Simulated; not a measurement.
# Se2LiV, HSE06: a self-consistent calculation at fixed positions

Program: an electronic-structure code (development build), plane waves with its own PAW datasets. The cell is a known structure type with other elements put in, at an estimated volume. It was generated, and needn't be a real material.

## Input

Lengths are in Å, energies in eV and positions fractional. Keys for the starting density, mixing and convergence are left out.

```yaml
crystal:
  lattice:
    - [3.593424, 0.0, 0.0]
    - [-1.796712, 3.112001, 0.0]
    - [0.0, 0.0, 6.5251]
  atoms:
    - { symbol: Se, position: [0.3333, 0.6667, 0.235] }
    - { symbol: Se, position: [0.6667, 0.3333, 0.765] }
    - { symbol: Li, position: [0.0, 0.0, 0.5] }
    - { symbol: V, position: [0.0, 0.0, 0.0], spin: 2.0 }
kpoints:
  mp_grid: { grid: [4, 4, 2], shift: [0, 0, 0] }
magnetization:
  spin_polarized: true
scf:
  occupations: { method: fermi_dirac }
hamiltonian:
  pseudopotentials: { kind: paw }
  xc: hse06
basis:
  ecutwfc: 420
```

## Result

The hybrid ran on the mesh above. Its free energy and density were then corrected to a 6×6×3 mesh, by adding the change that a PBE run showed between the two meshes.

- Free energy: -14061.7117 eV per cell, -3515.4279 eV per atom (its zero depends on the PAW datasets)
- Valence electrons: 48
- k-points at the start of the run: 14
- Spin: collinear
- Total spin moment of the cell: about 2.0 μB

Electrons near each atom are the smooth valence density's integral over a sphere (radii in Å: Se 1.40, Li 1.40, V 1.40). The spheres may overlap, only waves up to 11 Å⁻¹ are summed, and the values aren't ionic charges. The spin moments are the program's own, from other spheres that don't overlap.

| Atom | Electrons | Spin moment, μB |
|---|---|---|
| Se 1 | 15.17 | -0.05 |
| Se 2 | 15.17 | -0.05 |
| Li 3 | 2.67 | 0.00 |
| V 4 | 12.00 | 1.87 |

Long-wave Fourier components of the smooth valence density, as its integral over the cell times exp(-iG·r), in electrons:

| h k l | d, Å | Re | Im |
|---|---|---|---|
| 0 0 1 | 6.525 | 11.7 | 0.00 |
| 0 0 2 | 3.263 | -12.0 | 0.00 |
| 1 0 0 | 3.112 | -0.83 | 0.00 |
| 0 1 0 | 3.112 | -0.83 | 0.00 |
| 1 -1 0 | 3.112 | -0.81 | 0.00 |
| 0 1 1 | 2.809 | 23.1 | 0.00 |
| 0 1 -1 | 2.809 | -12.9 | 0.00 |
| 1 0 1 | 2.809 | -12.9 | 0.00 |
| 1 0 -1 | 2.809 | 23.1 | 0.00 |
| 1 -1 1 | 2.809 | 23.1 | 0.00 |
| 1 -1 -1 | 2.809 | -12.8 | 0.00 |
| 1 0 2 | 2.252 | 13.7 | 0.00 |
| 1 0 -2 | 2.252 | 19.4 | 0.00 |
| 0 1 2 | 2.252 | 19.4 | 0.00 |

This state isn't known to be the ground state.
